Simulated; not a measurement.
# Cu6Sn2, PBE: a self-consistent calculation at fixed positions

Program: an electronic-structure code (development build), plane waves with its own PAW datasets. The cell is strained, with displaced atoms. It was generated, and needn't be a real material.

## Input

Lengths are in Å, energies in eV and positions fractional. Keys for the starting density, mixing and convergence are left out.

```yaml
crystal:
  lattice:
    - [5.482963, -0.003897, -0.008615]
    - [-0.003066, 4.314066, -0.002761]
    - [-0.007438, -0.003029, 4.723015]
  atoms:
    - { symbol: Cu, position: [0.908431, 0.517755, 0.628379] }
    - { symbol: Cu, position: [0.4926, 0.950745, 0.335975] }
    - { symbol: Sn, position: [0.000488, 0.036, 0.387317] }
    - { symbol: Sn, position: [0.438787, 0.52071, 0.607022] }
    - { symbol: Cu, position: [0.234083, 0.953969, 0.840295] }
    - { symbol: Cu, position: [0.744376, 0.065397, 0.90547] }
    - { symbol: Cu, position: [0.792591, 0.497684, 0.164162] }
    - { symbol: Cu, position: [0.242685, 0.487479, 0.16655] }
kpoints:
  mp_grid: { grid: [4, 4, 4], shift: [0.0, 0.0, 0.0] }
magnetization:
  spin_polarized: false
scf:
  occupations: { method: fermi_dirac }
  lower_state_search: "off"
hamiltonian:
  pseudopotentials: { kind: paw }
  xc: pbe
basis:
  ecutwfc: 420
```

## Result

- Free energy: -51796.8904 eV per cell, -6474.6113 eV per atom (its zero depends on the PAW datasets)
- Energy extrapolated to zero smearing: -51796.8517 eV per cell
- Valence electrons: 142
- k-points at the start of the run: 36
- Spin: not polarised

Electrons near each atom are the smooth valence density's integral over a sphere (radii in Å: Cu 1.40, Sn 1.40). The spheres may overlap, only waves up to 11 Å⁻¹ are summed, and the values aren't ionic charges.

| Atom | Electrons |
|---|---|
| Cu 1 | 18.94 |
| Cu 2 | 18.84 |
| Sn 3 | 12.61 |
| Sn 4 | 12.60 |
| Cu 5 | 18.69 |
| Cu 6 | 18.64 |
| Cu 7 | 18.88 |
| Cu 8 | 18.83 |

Long-wave Fourier components of the smooth valence density, as its integral over the cell times exp(-iG·r), in electrons:

| h k l | d, Å | Re | Im |
|---|---|---|---|
| 1 0 0 | 5.483 | 4.58 | 3.76 |
| 0 0 1 | 4.723 | 3.04 | -8.01 |
| 0 1 0 | 4.314 | -2.89 | 2.47 |
| 1 0 -1 | 3.584 | 2.30 | -6.45 |
| 1 0 1 | 3.573 | 0.69 | 10.0 |
| 1 -1 0 | 3.393 | -23.4 | 0.07 |
| 1 1 0 | 3.388 | -4.88 | -11.6 |
| 0 1 -1 | 3.187 | 7.89 | -18.2 |
| 0 1 1 | 3.183 | 6.50 | 5.57 |
| 1 1 -1 | 2.757 | 6.48 | -3.34 |
| 1 -1 -1 | 2.757 | -17.9 | 2.84 |
| 1 -1 1 | 2.754 | 8.90 | 3.69 |
| 1 1 1 | 2.749 | 10.6 | 24.4 |
| 2 0 0 | 2.741 | -20.9 | 21.4 |

This state isn't known to be the ground state.
